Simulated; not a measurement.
# Eu8Si4, PBE: a self-consistent calculation at fixed positions

Program: an electronic-structure code (development build), plane waves with its own PAW datasets. The cell matches entry 1531856 of the Crystallography Open Database, at 1.049 times its volume per atom.

## Input

Lengths are in Å, energies in eV and positions fractional. Keys for the starting density, mixing and convergence are left out.

```yaml
crystal:
  lattice:
    - [7.947662, 0.0, 0.0]
    - [0.0, 5.128737, 0.0]
    - [0.0, 0.0, 9.536991]
  atoms:
    - { symbol: Eu, position: [0.0188, 0.25, 0.6826] }
    - { symbol: Eu, position: [0.4812, 0.75, 0.1826] }
    - { symbol: Eu, position: [0.5188, 0.25, 0.8174] }
    - { symbol: Eu, position: [0.9812, 0.75, 0.3174] }
    - { symbol: Si, position: [0.248, 0.25, 0.409] }
    - { symbol: Si, position: [0.252, 0.75, 0.909] }
    - { symbol: Si, position: [0.748, 0.25, 0.091] }
    - { symbol: Si, position: [0.752, 0.75, 0.591] }
    - { symbol: Eu, position: [0.1558, 0.25, 0.079] }
    - { symbol: Eu, position: [0.3442, 0.75, 0.579] }
    - { symbol: Eu, position: [0.6558, 0.25, 0.421] }
    - { symbol: Eu, position: [0.8442, 0.75, 0.921] }
kpoints:
  mp_grid: { grid: [3, 4, 2], shift: [0.0, 0.5, 0.0] }
magnetization:
  spin_polarized: false
scf:
  occupations: { method: fermi_dirac }
  lower_state_search: "off"
hamiltonian:
  pseudopotentials: { kind: paw }
  xc: pbe
basis:
  ecutwfc: 420
```

## Result

- Free energy: -72626.1558 eV per cell, -6052.1797 eV per atom (its zero depends on the PAW datasets)
- Energy extrapolated to zero smearing: -72622.7178 eV per cell
- Valence electrons: 152
- k-points at the start of the run: 8
- Spin: not polarised

Electrons near each atom are the smooth valence density's integral over a sphere (radii in Å: Eu 1.40, Si 1.40). The spheres may overlap, only waves up to 11 Å⁻¹ are summed, and the values aren't ionic charges.

| Atom | Electrons |
|---|---|
| Eu 1 | 14.67 |
| Eu 2 | 14.67 |
| Eu 3 | 14.67 |
| Eu 4 | 14.67 |
| Si 5 | 3.04 |
| Si 6 | 3.04 |
| Si 7 | 3.04 |
| Si 8 | 3.04 |
| Eu 9 | 14.72 |
| Eu 10 | 14.72 |
| Eu 11 | 14.72 |
| Eu 12 | 14.72 |

Long-wave Fourier components of the smooth valence density, as its integral over the cell times exp(-iG·r), in electrons:

| h k l | d, Å | Re | Im |
|---|---|---|---|
| 1 0 1 | 6.106 | 4.64 | 0.00 |
| 1 0 -1 | 6.106 | 4.64 | 0.00 |
| 0 0 2 | 4.769 | -1.66 | 0.00 |
| 0 1 1 | 4.517 | 16.9 | 0.00 |
| 0 1 -1 | 4.517 | -16.9 | 0.00 |
| 1 0 2 | 4.089 | -29.9 | 0.00 |
| 1 0 -2 | 4.089 | 29.9 | 0.00 |
| 2 0 0 | 3.974 | 19.9 | 0.00 |
| 1 1 1 | 3.927 | -25.2 | 0.00 |
| 1 1 -1 | 3.927 | -25.2 | 0.00 |
| 1 -1 1 | 3.927 | 25.2 | 0.00 |
| 1 -1 -1 | 3.927 | 25.2 | 0.00 |
| 2 0 1 | 3.668 | -10.4 | 0.00 |
| 2 0 -1 | 3.668 | 10.4 | 0.00 |

This state isn't known to be the ground state.
